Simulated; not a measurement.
# PdCr2S4, r2SCAN: a self-consistent calculation at fixed positions

Program: an electronic-structure code (development build), plane waves with its own PAW datasets. The cell is a known structure type with other elements put in, then strained and with its atoms displaced. It was generated, and needn't be a real material.

## Input

Lengths are in Å, energies in eV and positions fractional. Keys for the starting density, mixing and convergence are left out.

```yaml
crystal:
  lattice:
    - [-0.006951, 3.48629, -0.010793]
    - [6.113599, -0.012074, -0.04809]
    - [-2.910136, 1.76655, -5.676839]
  atoms:
    - { symbol: Pd, position: [0.493278, 0.501195, 0.00235] }
    - { symbol: Cr, position: [0.216283, 0.7629, 0.513605] }
    - { symbol: Cr, position: [0.739526, 0.234384, 0.485914] }
    - { symbol: S, position: [0.835286, 0.475588, 0.265865] }
    - { symbol: S, position: [0.157232, 0.517597, 0.736874] }
    - { symbol: S, position: [0.389394, 0.944217, 0.235427] }
    - { symbol: S, position: [0.608446, 0.061199, 0.755305] }
kpoints:
  mp_grid: { grid: [5, 4, 3], shift: [0.5, 0.5, 0.5] }
magnetization:
  spin_polarized: false
scf:
  occupations: { method: gaussian, width: 0.0161 }
  lower_state_search: "off"
hamiltonian:
  pseudopotentials: { kind: paw }
  xc: r2scan
basis:
  ecutwfc: 500
```

## Result

- Free energy: -17375.8636 eV per cell, -2482.2662 eV per atom (its zero depends on the PAW datasets)
- Energy extrapolated to zero smearing: -17375.8630 eV per cell
- Valence electrons: 70
- k-points at the start of the run: 30
- Spin: not polarised

Electrons near each atom are the smooth valence density's integral over a sphere (radii in Å: Pd 1.40, Cr 1.40, S 1.32). The spheres may overlap, only waves up to 11 Å⁻¹ are summed, and the values aren't ionic charges.

| Atom | Electrons |
|---|---|
| Pd 1 | 17.47 |
| Cr 2 | 13.22 |
| Cr 3 | 13.31 |
| S 4 | 5.44 |
| S 5 | 5.45 |
| S 6 | 5.33 |
| S 7 | 5.37 |

Long-wave Fourier components of the smooth valence density, as its integral over the cell times exp(-iG·r), in electrons:

| h k l | d, Å | Re | Im |
|---|---|---|---|
| 0 0 1 | 5.694 | -8.91 | -0.25 |
| 0 1 0 | 5.463 | -13.8 | -0.21 |
| 0 1 -1 | 5.309 | -16.2 | 0.08 |
| 1 0 1 | 3.339 | -11.5 | -0.40 |
| 1 0 0 | 3.328 | -12.5 | -0.28 |
| 0 1 1 | 3.275 | -13.5 | 0.27 |
| 0 1 -2 | 3.176 | -13.7 | 0.34 |
| 0 2 -1 | 3.055 | 25.3 | 0.41 |
| 1 -1 1 | 3.033 | 24.5 | 2.81 |
| 1 1 0 | 3.023 | 25.4 | 3.12 |
| 0 0 2 | 2.847 | 19.5 | -0.47 |
| 0 2 0 | 2.731 | 1.01 | -0.40 |
| 1 1 1 | 2.695 | -13.8 | -2.57 |
| 1 -1 0 | 2.690 | -12.8 | -1.80 |

This state isn't known to be the ground state.
